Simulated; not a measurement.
# Rh2Si2Dy, PBE: a self-consistent calculation at fixed positions

Program: an electronic-structure code (development build), plane waves with its own PAW datasets. The cell is strained, with displaced atoms. It was generated, and needn't be a real material.

## Input

Lengths are in Å, energies in eV and positions fractional. Keys for the starting density, mixing and convergence are left out.

```yaml
crystal:
  lattice:
    - [-0.055634, 3.891343, 0.043198]
    - [3.95432, -0.055634, 0.028224]
    - [1.914495, 1.864517, -4.806455]
  atoms:
    - { symbol: Rh, position: [0.720161, 0.261576, 0.486782] }
    - { symbol: Rh, position: [0.23192, 0.75699, 0.477266] }
    - { symbol: Si, position: [0.385076, 0.453571, 0.213618] }
    - { symbol: Si, position: [0.650842, 0.603337, 0.720838] }
    - { symbol: Dy, position: [0.935047, 0.981004, 0.035924] }
kpoints:
  mp_grid: { grid: [5, 5, 4], shift: [0.0, 0.0, 0.0] }
magnetization:
  spin_polarized: true
scf:
  occupations: { method: tetrahedron }
hamiltonian:
  pseudopotentials: { kind: paw }
  xc: pbe
basis:
  ecutwfc: 420
```

## Result

- Free energy: -24686.1438 eV per cell, -4937.2288 eV per atom (its zero depends on the PAW datasets)
- Valence electrons: 62
- k-points at the start of the run: 51
- Spin: collinear
- Total spin moment of the cell: about 4.9 μB

Electrons near each atom are the smooth valence density's integral over a sphere (radii in Å: Rh 1.40, Si 1.40, Dy 1.40). The spheres may overlap, only waves up to 11 Å⁻¹ are summed, and the values aren't ionic charges. The spin moments are the program's own, from other spheres that don't overlap.

| Atom | Electrons | Spin moment, μB |
|---|---|---|
| Rh 1 | 16.89 | 0.04 |
| Rh 2 | 16.95 | 0.04 |
| Si 3 | 4.38 | 0.00 |
| Si 4 | 4.49 | 0.00 |
| Dy 5 | 18.01 | 4.71 |

Long-wave Fourier components of the smooth valence density, as its integral over the cell times exp(-iG·r), in electrons:

| h k l | d, Å | Re | Im |
|---|---|---|---|
| 0 0 1 | 4.841 | -12.0 | -6.81 |
| 0 1 0 | 3.679 | 10.8 | 2.30 |
| 0 1 1 | 3.641 | 13.7 | -1.47 |
| 1 0 0 | 3.637 | 9.89 | 5.80 |
| 1 0 1 | 3.581 | 11.5 | 2.40 |
| 1 -1 0 | 2.813 | -6.67 | -0.72 |
| 1 1 1 | 2.734 | -6.60 | -0.74 |
| 0 1 -1 | 2.518 | 10.5 | 3.55 |
| 1 0 -1 | 2.511 | 10.8 | 6.23 |
| 0 1 2 | 2.482 | 9.77 | -3.52 |
| 1 0 2 | 2.457 | 11.7 | -0.12 |
| 1 -1 -1 | 2.438 | 26.1 | 6.94 |
| 1 -1 1 | 2.426 | 27.3 | 6.26 |
| 0 0 2 | 2.420 | 25.3 | -1.14 |

This state isn't known to be the ground state. An open f shell has many self-consistent states, and a run often ends in a higher one.
